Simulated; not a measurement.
# Mo2Pd6, r2SCAN +U with spin-orbit coupling: a self-consistent calculation at fixed positions

Program: an electronic-structure code (development build), plane waves with its own PAW datasets. The cell is a known structure type with other elements put in, then strained and with its atoms displaced. It was generated, and needn't be a real material.

## Input

Lengths are in Å, energies in eV and positions fractional. Keys for the starting density, mixing and convergence are left out.

```yaml
crystal:
  lattice:
    - [2.634183, 4.577848, 0.157534]
    - [-2.999185, 4.788582, 0.025269]
    - [0.105453, 0.084147, 4.462885]
  atoms:
    - { symbol: Mo, position: [0.317152, 0.333899, 0.238128], spin: 2, spin_axis: [0.49852, 0.86636, 0.02981] }
    - { symbol: Mo, position: [0.697326, 0.649713, 0.757426], spin: 2, spin_axis: [0.49852, 0.86636, 0.02981] }
    - { symbol: Pd, position: [0.82688, 0.838135, 0.217984], spin: 1, spin_axis: [0.49852, 0.86636, 0.02981] }
    - { symbol: Pd, position: [0.16207, 0.655457, 0.771205], spin: 1, spin_axis: [0.49852, 0.86636, 0.02981] }
    - { symbol: Pd, position: [0.322276, 0.838915, 0.240291], spin: 1, spin_axis: [0.49852, 0.86636, 0.02981] }
    - { symbol: Pd, position: [0.151719, 0.210769, 0.71195], spin: 1, spin_axis: [0.49852, 0.86636, 0.02981] }
    - { symbol: Pd, position: [0.820322, 0.315479, 0.256841], spin: 1, spin_axis: [0.49852, 0.86636, 0.02981] }
    - { symbol: Pd, position: [0.663445, 0.169205, 0.723023], spin: 1, spin_axis: [0.49852, 0.86636, 0.02981] }
kpoints:
  mp_grid: { grid: [4, 4, 4], shift: [0.0, 0.5, 0.5] }
magnetization:
  noncollinear: true
  spin_orbit: true
scf:
  occupations: { method: fermi_dirac, width: 0.0647 }
hamiltonian:
  pseudopotentials: { kind: paw_fr }
  xc: r2scan
  hubbard:
    projectors: all-electron-ortho-atomic
    sites: [{ species: Mo, l: d, u_eff: 2.36 }]
basis:
  ecutwfc: 500
```

## Result

- Free energy: -51788.2706 eV per cell, -6473.5338 eV per atom (its zero depends on the PAW datasets)
- Energy extrapolated to zero smearing: -51788.2350 eV per cell
- Valence electrons: 136
- k-points at the start of the run: 64
- Spin: spinor wavefunctions
- Total spin moment of the cell: about (0.0, 0.0, 0.0) μB

Electrons near each atom are the smooth valence density's integral over a sphere (radii in Å: Mo 1.40, Pd 1.40). The spheres may overlap, only waves up to 11 Å⁻¹ are summed, and the values aren't ionic charges. The spin moments are the program's own, under a smooth weight round each atom that overlaps its neighbours', so an atom can show some of a neighbour's spin and they needn't add up to the total.

| Atom | Electrons | Spin moment (x, y, z), μB |
|---|---|---|
| Mo 1 | 12.69 | -0.93, -1.61, -0.06 |
| Mo 2 | 12.67 | 0.94, 1.64, 0.06 |
| Pd 3 | 17.65 | 0.01, 0.01, 0.00 |
| Pd 4 | 17.70 | 0.00, 0.00, 0.00 |
| Pd 5 | 17.50 | -0.01, -0.01, 0.00 |
| Pd 6 | 17.72 | 0.00, -0.01, 0.00 |
| Pd 7 | 17.66 | 0.00, 0.00, 0.00 |
| Pd 8 | 17.62 | -0.01, -0.01, 0.00 |

Eigenvalues of the Hubbard occupation matrices (spin and orbital together):

- Mo 1 4d: 0.22 0.23 0.24 0.27 0.32 0.69 0.80 0.84 0.87 0.88
- Mo 2 4d: 0.20 0.23 0.25 0.26 0.30 0.72 0.79 0.83 0.87 0.88

Long-wave Fourier components of the smooth valence density, as its integral over the cell times exp(-iG·r), in electrons:

| h k l | d, Å | Re | Im |
|---|---|---|---|
| 0 1 0 | 4.987 | 0.53 | -4.16 |
| 1 1 0 | 4.670 | 1.59 | 4.07 |
| 1 0 0 | 4.656 | 7.62 | 1.57 |
| 0 0 1 | 4.456 | 0.47 | -0.43 |
| 0 1 -1 | 3.360 | -9.18 | 16.1 |
| 1 0 1 | 3.323 | 5.68 | 2.40 |
| 1 1 1 | 3.292 | -8.80 | -1.17 |
| 0 1 1 | 3.287 | 6.55 | 2.35 |
| 1 1 -1 | 3.160 | 8.21 | 8.95 |
| 1 0 -1 | 3.125 | -4.76 | -2.20 |
| 1 2 0 | 2.817 | -5.92 | 0.61 |
| 1 -1 0 | 2.808 | -8.86 | 2.63 |
| 2 1 0 | 2.638 | -8.28 | 2.71 |
| 0 2 0 | 2.494 | -37.8 | 2.24 |

This state isn't known to be the ground state.
